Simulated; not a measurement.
# Na2C2O6, r2SCAN: a self-consistent calculation at fixed positions

Program: an electronic-structure code (development build), plane waves with its own PAW datasets. The cell is a crystal's, with a point defect. It was generated, and needn't be a real material.

## Input

Lengths are in Å, energies in eV and positions fractional. Keys for the starting density, mixing and convergence are left out.

```yaml
crystal:
  lattice:
    - [2.39992, 4.253329, -0.123099]
    - [-2.612341, 4.37597, -0.186212]
    - [0.140657, -3.074074, 5.560156]
  atoms:
    - { symbol: Na, position: [0.200634, 0.214947, 0.607919] }
    - { symbol: Na, position: [0.787841, 0.795131, 0.402656] }
    - { symbol: C, position: [0.588343, 0.598387, 0.766314] }
    - { symbol: C, position: [0.410024, 0.412134, 0.221828] }
    - { symbol: O, position: [0.799558, 0.28699, 0.770791] }
    - { symbol: O, position: [0.687874, 0.797734, 0.782035] }
    - { symbol: O, position: [0.309742, 0.663567, 0.775884] }
    - { symbol: O, position: [0.194334, 0.703241, 0.224247] }
    - { symbol: O, position: [0.326958, 0.190801, 0.231635] }
    - { symbol: O, position: [0.713121, 0.317512, 0.235783] }
kpoints:
  mp_grid: { grid: [5, 4, 4], shift: [0.0, 0.5, 0.5] }
magnetization:
  spin_polarized: false
scf:
  occupations: { method: fermi_dirac, width: 0.0897 }
  lower_state_search: "off"
hamiltonian:
  pseudopotentials: { kind: paw }
  xc: r2scan
total_charge: 2
basis:
  ecutwfc: 500
```

## Result

- Free energy: -6890.0123 eV per cell, -689.0012 eV per atom (its zero depends on the PAW datasets)
- Energy extrapolated to zero smearing: -6889.9273 eV per cell
- Valence electrons: 60
- k-points at the start of the run: 40
- Spin: not polarised

Electrons near each atom are the smooth valence density's integral over a sphere (radii in Å: Na 1.40, C 1.06, O 0.95). The spheres may overlap, only waves up to 11 Å⁻¹ are summed, and the values aren't ionic charges.

| Atom | Electrons |
|---|---|
| Na 1 | 8.23 |
| Na 2 | 8.22 |
| C 3 | 5.64 |
| C 4 | 5.33 |
| O 5 | 5.51 |
| O 6 | 5.70 |
| O 7 | 5.74 |
| O 8 | 5.64 |
| O 9 | 5.49 |
| O 10 | 5.69 |

Long-wave Fourier components of the smooth valence density, as its integral over the cell times exp(-iG·r), in electrons:

| h k l | d, Å | Re | Im |
|---|---|---|---|
| 0 0 1 | 5.445 | -7.03 | 0.36 |
| 1 1 -1 | 4.235 | -2.51 | 0.39 |
| 0 1 0 | 4.207 | -4.63 | -0.14 |
| 1 0 0 | 4.089 | -4.29 | 0.64 |
| 0 1 -1 | 3.983 | -1.16 | 1.25 |
| 1 0 -1 | 3.788 | -1.27 | -0.49 |
| 1 1 0 | 3.700 | -2.40 | 0.29 |
| 1 1 -2 | 3.073 | -7.67 | 0.46 |
| 1 0 1 | 2.919 | -5.60 | -0.49 |
| 0 1 1 | 2.918 | -5.09 | -0.06 |
| 0 0 2 | 2.723 | -22.8 | 0.51 |
| 0 1 -2 | 2.701 | 21.0 | 0.69 |
| 1 0 -2 | 2.608 | 21.1 | 1.30 |
| 1 2 -1 | 2.542 | 7.44 | -0.71 |

This state isn't known to be the ground state.
